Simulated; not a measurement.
# LiMg2, a composed functional: a self-consistent calculation at fixed positions

Program: an electronic-structure code (development build), plane waves with its own PAW datasets. The cell is a crystal's, with a point defect. It was generated, and needn't be a real material.

## Input

Lengths are in Å, energies in eV and positions fractional. Keys for the starting density, mixing and convergence are left out.

```yaml
crystal:
  lattice:
    - [-0.013574, 3.386367, 3.313153]
    - [3.296787, 0.000595, 3.298984]
    - [3.308114, 3.383525, -0.010732]
  atoms:
    - { symbol: Li, position: [0.513443, 0.496772, 0.492882] }
    - { symbol: Mg, position: [0.223436, 0.281945, 0.238286] }
    - { symbol: Mg, position: [0.76378, 0.750575, 0.734578] }
kpoints:
  mp_grid: { grid: [5, 5, 5], shift: [0.5, 0.0, 0.5] }
magnetization:
  spin_polarized: false
scf:
  occupations: { method: fermi_dirac, width: 0.0141 }
  lower_state_search: "off"
hamiltonian:
  pseudopotentials: { kind: paw }
  xc:
    exchange: { pbe: { weight: 1.0, kappa: 0.962, mu: 0.2092 } }
    correlation: pbesol
basis:
  ecutwfc: 420
```

## Result

- Free energy: -4054.7238 eV per cell, -1351.5746 eV per atom (its zero depends on the PAW datasets)
- Energy extrapolated to zero smearing: -4054.7231 eV per cell
- Valence electrons: 23
- k-points at the start of the run: 63
- Spin: not polarised

Electrons near each atom are the smooth valence density's integral over a sphere (radii in Å: Li 1.40, Mg 1.40). The spheres may overlap, only waves up to 11 Å⁻¹ are summed, and the values aren't ionic charges.

| Atom | Electrons |
|---|---|
| Li 1 | 2.70 |
| Mg 2 | 8.81 |
| Mg 3 | 8.80 |

Long-wave Fourier components of the smooth valence density, as its integral over the cell times exp(-iG·r), in electrons:

| h k l | d, Å | Re | Im |
|---|---|---|---|
| 1 0 0 | 3.862 | -0.07 | 0.27 |
| 0 0 1 | 3.858 | -2.26 | -0.10 |
| 1 1 1 | 3.841 | -2.33 | 0.04 |
| 0 1 0 | 3.840 | -3.62 | 0.10 |
| 1 0 1 | 3.385 | -12.7 | -1.93 |
| 1 1 0 | 3.311 | -12.7 | 0.78 |
| 0 1 1 | 3.309 | -12.6 | 0.38 |
| 2 1 1 | 2.368 | 14.1 | 0.63 |
| 1 -1 0 | 2.367 | 13.8 | 1.58 |
| 0 1 -1 | 2.366 | 14.0 | -2.39 |
| 1 1 2 | 2.365 | 14.2 | 1.41 |
| 1 0 -1 | 2.350 | 14.0 | -0.77 |
| 1 2 1 | 2.332 | 14.1 | -0.98 |
| 2 0 1 | 2.035 | -4.22 | -0.28 |

This state isn't known to be the ground state.
